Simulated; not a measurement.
# GeNSiC3O2FH6, PBE: a self-consistent calculation at fixed positions

Program: an electronic-structure code (development build), plane waves with its own PAW datasets. The system is an isolated atom, molecule or cluster in a periodic box.

## Input

Lengths are in Å, energies in eV and positions fractional. Keys for the starting density, mixing and convergence are left out.

```yaml
crystal:
  lattice:
    - [17.778693, 0.0, 0.0]
    - [0.0, 16.000764, 0.0]
    - [0.0, 0.0, 18.456589]
  atoms:
    - { symbol: Ge, position: [0.597269601, 0.436438275, 0.393398004] }
    - { symbol: "N", position: [0.556498664, 0.546078731, 0.392259504] }
    - { symbol: Si, position: [0.457350726, 0.534569111, 0.411179102] }
    - { symbol: C, position: [0.428575818, 0.493433395, 0.483888201] }
    - { symbol: O, position: [0.350957501, 0.483484524, 0.499069469] }
    - { symbol: O, position: [0.481143514, 0.463189602, 0.535282359] }
    - { symbol: C, position: [0.487349471, 0.526849817, 0.589737809] }
    - { symbol: C, position: [0.492125359, 0.579805758, 0.636283741] }
    - { symbol: F, position: [0.664407276, 0.425238973, 0.323266675] }
    - { symbol: H, position: [0.635119595, 0.421594846, 0.46558152] }
    - { symbol: H, position: [0.535220741, 0.372882201, 0.383124437] }
    - { symbol: H, position: [0.560457502, 0.566880407, 0.339765506] }
    - { symbol: H, position: [0.401274993, 0.565177113, 0.359439719] }
    - { symbol: H, position: [0.335592724, 0.432000925, 0.476917195] }
    - { symbol: H, position: [0.496633395, 0.627117799, 0.676733325] }
kpoints:
  mp_grid: { grid: [1, 1, 1], shift: [0.0, 0.0, 0.0] }
magnetization:
  spin_polarized: false
scf:
  occupations: { method: fermi_dirac }
  lower_state_search: "off"
hamiltonian:
  pseudopotentials: { kind: paw }
  xc: pbe
basis:
  ecutwfc: 420
```

## Result

- Free energy: -8098.8363 eV per cell, -539.9224 eV per atom (its zero depends on the PAW datasets)
- Energy extrapolated to zero smearing: -8098.8363 eV per cell
- Valence electrons: 60
- k-points at the start of the run: 1
- Spin: not polarised

Electrons near each atom are the smooth valence density's integral over a sphere (radii in Å: Ge 1.40, N 1.02, Si 1.40, C 1.06, O 0.95, F 0.96, H 0.66). The spheres may overlap, only waves up to 11 Å⁻¹ are summed, and the values aren't ionic charges.

| Atom | Electrons |
|---|---|
| Ge 1 | 13.93 |
| N 2 | 5.16 |
| Si 3 | 4.69 |
| C 4 | 4.80 |
| O 5 | 5.95 |
| O 6 | 5.87 |
| C 7 | 4.58 |
| C 8 | 4.51 |
| F 9 | 6.70 |
| H 10 | 0.70 |
| H 11 | 0.71 |
| H 12 | 0.94 |
| H 13 | 0.72 |
| H 14 | 1.07 |
| H 15 | 0.85 |

Long-wave Fourier components of the smooth valence density, as its integral over the cell times exp(-iG·r), in electrons:

| h k l | d, Å | Re | Im |
|---|---|---|---|
| 0 0 1 | 18.457 | -46.9 | -15.6 |
| 1 0 0 | 17.779 | -48.8 | 6.84 |
| 0 1 0 | 16.001 | -55.2 | -5.92 |
| 1 0 1 | 12.804 | 49.8 | 8.52 |
| 1 0 -1 | 12.804 | 27.5 | -11.8 |
| 0 1 1 | 12.090 | 36.6 | 18.7 |
| 0 1 -1 | 12.090 | 50.4 | -9.59 |
| 1 1 0 | 11.893 | 50.0 | -2.44 |
| 1 -1 0 | 11.893 | 39.7 | -8.49 |
| 1 1 1 | 9.997 | -43.8 | -15.3 |
| 1 1 -1 | 9.997 | -33.7 | 11.6 |
| 1 -1 1 | 9.997 | -47.8 | -1.53 |
| 1 -1 -1 | 9.997 | -18.0 | 8.67 |
| 0 0 2 | 9.228 | 18.0 | 19.8 |

This state isn't known to be the ground state.
